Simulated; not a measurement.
# Se4Au2I2Pt, r2SCAN: a self-consistent calculation at fixed positions

Program: an electronic-structure code (development build), plane waves with its own PAW datasets. The cell is a crystal's, with a point defect. It was generated, and needn't be a real material.

## Input

Lengths are in Å, energies in eV and positions fractional. Keys for the starting density, mixing and convergence are left out.

```yaml
crystal:
  lattice:
    - [4.079458, -0.051379, 0.079579]
    - [-0.159344, 12.448324, 0.050299]
    - [0.093018, 0.018958, 4.640146]
  atoms:
    - { symbol: Se, position: [0.497343, 0.081991, 0.206935] }
    - { symbol: Se, position: [0.493476, 0.42128, 0.208186] }
    - { symbol: Se, position: [0.49511, 0.925838, 0.815999] }
    - { symbol: Se, position: [0.497143, 0.582092, 0.814093] }
    - { symbol: Au, position: [0.980043, 0.994838, 0.48896] }
    - { symbol: Au, position: [0.018939, 0.493043, 0.503445] }
    - { symbol: I, position: [0.981659, 0.249139, 0.728772] }
    - { symbol: I, position: [0.99121, 0.747492, 0.263331] }
    - { symbol: Pt, position: [0.729978, 0.742485, 0.732888] }
kpoints:
  mp_grid: { grid: [5, 2, 4], shift: [0.5, 0.0, 0.5] }
magnetization:
  spin_polarized: false
scf:
  occupations: { method: fermi_dirac, width: 0.0145 }
  lower_state_search: "off"
hamiltonian:
  pseudopotentials: { kind: paw }
  xc: r2scan
total_charge: -2
basis:
  ecutwfc: 500
```

## Result

- Free energy: -75810.3810 eV per cell, -8423.3757 eV per atom (its zero depends on the PAW datasets)
- Energy extrapolated to zero smearing: -75810.3775 eV per cell
- Valence electrons: 156
- k-points at the start of the run: 20
- Spin: not polarised

Electrons near each atom are the smooth valence density's integral over a sphere (radii in Å: Se 1.40, Au 1.40, I 1.40, Pt 1.40). The spheres may overlap, only waves up to 11 Å⁻¹ are summed, and the values aren't ionic charges.

| Atom | Electrons |
|---|---|
| Se 1 | 14.94 |
| Se 2 | 14.98 |
| Se 3 | 15.09 |
| Se 4 | 15.33 |
| Au 5 | 17.88 |
| Au 6 | 17.88 |
| I 7 | 15.16 |
| I 8 | 15.36 |
| Pt 9 | 17.46 |

Long-wave Fourier components of the smooth valence density, as its integral over the cell times exp(-iG·r), in electrons:

| h k l | d, Å | Re | Im |
|---|---|---|---|
| 0 1 0 | 12.445 | -0.77 | 16.7 |
| 0 2 0 | 6.223 | 19.4 | -0.67 |
| 0 0 1 | 4.637 | -17.4 | 12.3 |
| 0 1 1 | 4.358 | -11.1 | -0.52 |
| 0 1 -1 | 4.333 | 11.9 | 2.17 |
| 0 3 0 | 4.148 | 3.50 | -14.0 |
| 1 0 0 | 4.076 | 1.06 | 14.2 |
| 1 -1 0 | 3.903 | 12.3 | 4.47 |
| 1 1 0 | 3.845 | -12.6 | 1.39 |
| 0 2 1 | 3.734 | -13.2 | -15.8 |
| 0 2 -1 | 3.703 | -16.0 | 11.3 |
| 1 -2 0 | 3.450 | -22.2 | -17.1 |
| 1 2 0 | 3.370 | -18.8 | -11.8 |
| 1 0 1 | 3.124 | -52.7 | -2.95 |

This state isn't known to be the ground state.
